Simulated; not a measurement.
# EuAs, a composed functional: a self-consistent calculation at fixed positions

Program: an electronic-structure code (development build), plane waves with its own PAW datasets. The cell is a known structure type with other elements put in, at an estimated volume. It was generated, and needn't be a real material.

## Input

Lengths are in Å, energies in eV and positions fractional. Keys for the starting density, mixing and convergence are left out.

```yaml
crystal:
  lattice:
    - [0.0, 3.090092, 3.090092]
    - [3.090092, 0.0, 3.090092]
    - [3.090092, 3.090092, 0.0]
  atoms:
    - { symbol: Eu, position: [0.0, 0.0, 0.0], spin: 7.0 }
    - { symbol: As, position: [0.5, 0.5, 0.5] }
kpoints:
  mp_grid: { grid: [3, 3, 3], shift: [0, 0, 0] }
magnetization:
  spin_polarized: true
scf:
  occupations: { method: fermi_dirac }
hamiltonian:
  pseudopotentials: { kind: paw }
  xc:
    exchange: hjs_pbesol
    correlation: pbesol
    exx: { coeff: 0.272, omega: 0.269 }
basis:
  ecutwfc: 420
```

## Result

The hybrid ran on the mesh above. Its free energy and density were then corrected to a 5×5×5 mesh, by adding the change that a PBEsol run showed between the two meshes.

- Free energy: -13525.5359 eV per cell, -6762.7680 eV per atom (its zero depends on the PAW datasets)
- Valence electrons: 32
- Spin: collinear
- Total spin moment of the cell: about 6.2 μB

Electrons near each atom are the smooth valence density's integral over a sphere (radii in Å: Eu 1.40, As 1.40). The spheres may overlap, only waves up to 11 Å⁻¹ are summed, and the values aren't ionic charges. The spin moments are the program's own, from other spheres that don't overlap.

| Atom | Electrons | Spin moment, μB |
|---|---|---|
| Eu 1 | 14.69 | 6.57 |
| As 2 | 14.06 | -0.28 |

Long-wave Fourier components of the smooth valence density, as the integral over the cell of the density times exp(-iG·r), in electrons:

| h k l | d, Å | Re | Im |
|---|---|---|---|
| 0 0 1 | 3.568 | -0.17 | 0.00 |
| 0 1 0 | 3.568 | -0.18 | 0.00 |
| 1 0 0 | 3.568 | -0.18 | 0.00 |
| 1 1 1 | 3.568 | -0.18 | 0.00 |
| 0 1 1 | 3.090 | 20.2 | 0.00 |
| 1 0 1 | 3.090 | 20.2 | 0.00 |
| 1 1 0 | 3.090 | 20.2 | 0.00 |
| 0 1 -1 | 2.185 | 14.6 | 0.00 |
| 1 0 -1 | 2.185 | 14.6 | 0.00 |
| 1 1 2 | 2.185 | 14.6 | 0.00 |
| 1 2 1 | 2.185 | 14.6 | 0.00 |
| 1 -1 0 | 2.185 | 14.6 | 0.00 |
| 2 1 1 | 2.185 | 14.6 | 0.00 |
| 0 1 2 | 1.863 | -1.25 | 0.00 |

This state isn't known to be the ground state. The atoms' spin moments are those before the correction to the finer mesh.
